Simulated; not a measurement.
# NaNO2, r2SCAN: a self-consistent calculation at fixed positions

Program: an electronic-structure code (development build), plane waves with its own PAW datasets. The cell matches entry 2101996 of the Crystallography Open Database, at 0.970 times its volume per atom.

## Input

Lengths are in Å, energies in eV and positions fractional. Keys for the starting density, mixing and convergence are left out.

```yaml
crystal:
  lattice:
    - [-1.73372645, 2.73290611, 2.66261455]
    - [1.73372645, -2.73290611, 2.66261455]
    - [1.73372645, 2.73290611, -2.66261455]
  atoms:
    - { symbol: Na, position: [0.58833, 0.0, 0.58833] }
    - { symbol: "N", position: [0.12277, 0.0, 0.12277] }
    - { symbol: O, position: [0.19646, 0.19646, 0.0] }
    - { symbol: O, position: [0.80354, 0.80354, 0.0] }
kpoints:
  mp_grid: { grid: [5, 6, 6], shift: [0.0, 0.5, 0.5] }
magnetization:
  spin_polarized: false
scf:
  occupations: { method: fermi_dirac, width: 0.0904 }
  lower_state_search: "off"
hamiltonian:
  pseudopotentials: { kind: paw }
  xc: r2scan
basis:
  ecutwfc: 500
```

## Result

- Free energy: -3009.1078 eV per cell, -752.2769 eV per atom (its zero depends on the PAW datasets)
- Energy extrapolated to zero smearing: -3009.1078 eV per cell
- Valence electrons: 26
- k-points at the start of the run: 90
- Spin: not polarised

Electrons near each atom are the smooth valence density's integral over a sphere (radii in Å: Na 1.40, N 1.02, O 0.95). The spheres may overlap, only waves up to 11 Å⁻¹ are summed, and the values aren't ionic charges.

| Atom | Electrons |
|---|---|
| Na 1 | 8.34 |
| N 2 | 6.09 |
| O 3 | 6.02 |
| O 4 | 6.02 |

Long-wave Fourier components of the smooth valence density, as its integral over the cell times exp(-iG·r), in electrons:

| h k l | d, Å | Re | Im |
|---|---|---|---|
| 0 1 -1 | 3.814 | -0.41 | -1.24 |
| 1 0 0 | 3.814 | -0.41 | 1.24 |
| 0 0 1 | 2.928 | 5.23 | 1.28 |
| 1 -1 0 | 2.928 | 5.23 | 1.28 |
| 0 1 0 | 2.906 | 12.5 | 0.00 |
| 1 0 -1 | 2.906 | 12.5 | 0.00 |
| 1 -1 1 | 2.733 | 10.9 | -8.47 |
| 1 1 -1 | 2.663 | 2.69 | 0.00 |
| 0 1 -2 | 1.991 | 4.14 | 6.52 |
| 1 0 1 | 1.991 | 4.14 | -6.52 |
| 1 -2 1 | 1.991 | 4.14 | -6.52 |
| 2 -1 0 | 1.991 | 4.14 | -6.52 |
| 0 2 -1 | 1.970 | -7.87 | -1.38 |
| 1 1 0 | 1.970 | -7.87 | 1.38 |

This state isn't known to be the ground state.
